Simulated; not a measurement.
# S4HgIn2, a composed functional: a self-consistent calculation at fixed positions

Program: an electronic-structure code (development build), plane waves with its own PAW datasets. The cell is a known structure type with other elements put in, then strained and with its atoms displaced. It was generated, and needn't be a real material.

## Input

Lengths are in Å, energies in eV and positions fractional. Keys for the starting density, mixing and convergence are left out.

```yaml
crystal:
  lattice:
    - [-0.019262, 5.508601, 0.083165]
    - [5.63129, -0.019262, -0.041237]
    - [2.848224, 2.659543, -5.677646]
  atoms:
    - { symbol: S, position: [0.416232, 0.411357, 0.684668] }
    - { symbol: S, position: [0.591906, 0.0958, 0.2971] }
    - { symbol: S, position: [0.91051, 0.86385, 0.718485] }
    - { symbol: S, position: [0.118879, 0.638026, 0.242205] }
    - { symbol: Hg, position: [0.017465, 0.968398, 0.020025] }
    - { symbol: In, position: [0.737351, 0.259666, 0.523706] }
    - { symbol: In, position: [0.51672, 0.477152, 0.992569] }
kpoints:
  mp_grid: { grid: [4, 4, 3], shift: [0.0, 0.0, 0.5] }
magnetization:
  spin_polarized: false
scf:
  occupations: { method: fermi_dirac }
  lower_state_search: "off"
hamiltonian:
  pseudopotentials: { kind: paw }
  xc: { exchange: { rpbe: 0.62, slater: 0.38 }, correlation: pbe }
basis:
  ecutwfc: 420
```

## Result

- Free energy: -28275.6507 eV per cell, -4039.3787 eV per atom (its zero depends on the PAW datasets)
- Energy extrapolated to zero smearing: -28275.6507 eV per cell
- Valence electrons: 70
- k-points at the start of the run: 26
- Spin: not polarised

Electrons near each atom are the smooth valence density's integral over a sphere (radii in Å: S 1.32, Hg 1.40, In 1.40). The spheres may overlap, only waves up to 11 Å⁻¹ are summed, and the values aren't ionic charges.

| Atom | Electrons |
|---|---|
| S 1 | 5.50 |
| S 2 | 5.27 |
| S 3 | 5.26 |
| S 4 | 5.65 |
| Hg 5 | 18.81 |
| In 6 | 11.86 |
| In 7 | 11.43 |

Long-wave Fourier components of the smooth valence density, as the integral over the cell of the density times exp(-iG·r), in electrons:

| h k l | d, Å | Re | Im |
|---|---|---|---|
| 0 0 1 | 5.696 | 13.1 | -0.38 |
| 0 1 1 | 5.077 | 8.14 | 9.27 |
| 0 1 0 | 5.019 | 5.41 | -6.48 |
| 1 0 0 | 5.017 | 4.87 | 9.02 |
| 1 0 1 | 4.901 | 6.19 | -13.3 |
| 1 -1 0 | 3.950 | 13.8 | -9.84 |
| 1 1 1 | 3.924 | 14.8 | 1.87 |
| 1 -1 -1 | 3.295 | 27.1 | -13.9 |
| 1 1 0 | 3.248 | 30.1 | 13.0 |
| 1 1 2 | 3.215 | 29.7 | -14.7 |
| 1 -1 1 | 3.199 | 27.1 | 4.25 |
| 1 0 -1 | 3.171 | 9.01 | -6.67 |
| 0 1 2 | 3.170 | 3.20 | -8.96 |
| 0 1 -1 | 3.127 | 3.73 | 12.5 |

This state isn't known to be the ground state.
